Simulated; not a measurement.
# CrS2Li, a composed functional: a self-consistent calculation at fixed positions

Program: an electronic-structure code (development build), plane waves with its own PAW datasets. The cell is strained, with displaced atoms. It was generated, and needn't be a real material.

## Input

Lengths are in Å, energies in eV and positions fractional. Keys for the starting density, mixing and convergence are left out.

```yaml
crystal:
  lattice:
    - [1.738981, 3.007625, 0.000413]
    - [-1.7487, 3.013237, 0.000299]
    - [0.000198, 0.000716, 6.056274]
  atoms:
    - { symbol: Cr, position: [0.983355, 0.012693, 0.017006], spin: 3.0 }
    - { symbol: S, position: [0.358293, 0.307807, 0.237332] }
    - { symbol: S, position: [0.641908, 0.656899, 0.771842] }
    - { symbol: Li, position: [0.002369, 0.975613, 0.497299] }
kpoints:
  mp_grid: { grid: [4, 4, 2], shift: [0, 0, 0] }
magnetization:
  spin_polarized: true
scf:
  occupations: { method: fermi_dirac, width: 0.0558 }
hamiltonian:
  pseudopotentials: { kind: paw }
  xc:
    exchange: pbe
    correlation: pbe
    exx: { coeff: 0.391, omega: 0.236 }
basis:
  ecutwfc: 420
```

## Result

The hybrid ran on the mesh above. Its free energy and density were then corrected to a 6×6×3 mesh, by adding the change that a PBE run showed between the two meshes.

- Free energy: -5392.0770 eV per cell, -1348.0192 eV per atom (its zero depends on the PAW datasets)
- Valence electrons: 29
- k-points at the start of the run: 20
- Spin: collinear
- Total spin moment of the cell: about 3.0 μB

Electrons near each atom are the smooth valence density's integral over a sphere (radii in Å: Cr 1.40, S 1.32, Li 1.40). The spheres may overlap, only waves up to 11 Å⁻¹ are summed, and the values aren't ionic charges. The spin moments are the program's own, from other spheres that don't overlap.

| Atom | Electrons | Spin moment, μB |
|---|---|---|
| Cr 1 | 13.22 | 2.85 |
| S 2 | 5.52 | -0.08 |
| S 3 | 5.43 | -0.10 |
| Li 4 | 2.77 | 0.00 |

Long-wave Fourier components of the smooth valence density, as the integral over the cell of the density times exp(-iG·r), in electrons:

| h k l | d, Å | Re | Im |
|---|---|---|---|
| 0 0 1 | 6.056 | 10.9 | -1.36 |
| 0 0 2 | 3.028 | 5.67 | -1.61 |
| 0 1 0 | 3.022 | 8.68 | -0.75 |
| 1 0 0 | 3.014 | 7.70 | 0.94 |
| 1 1 0 | 3.010 | 8.97 | 0.26 |
| 0 1 1 | 2.704 | 2.71 | -2.26 |
| 0 1 -1 | 2.704 | 10.5 | 0.50 |
| 1 0 1 | 2.698 | 3.24 | 0.10 |
| 1 0 -1 | 2.698 | 9.72 | 1.95 |
| 1 1 1 | 2.696 | 10.6 | -0.69 |
| 1 1 -1 | 2.696 | 2.74 | 0.34 |
| 0 1 2 | 2.139 | 8.75 | -1.74 |
| 0 1 -2 | 2.139 | 9.87 | 1.37 |
| 1 0 2 | 2.136 | 9.46 | -0.78 |

This state isn't known to be the ground state. The atoms' spin moments are those before the correction to the finer mesh. A hybrid can settle in a wrong state on a partly filled d or f shell, so these values are doubtful.
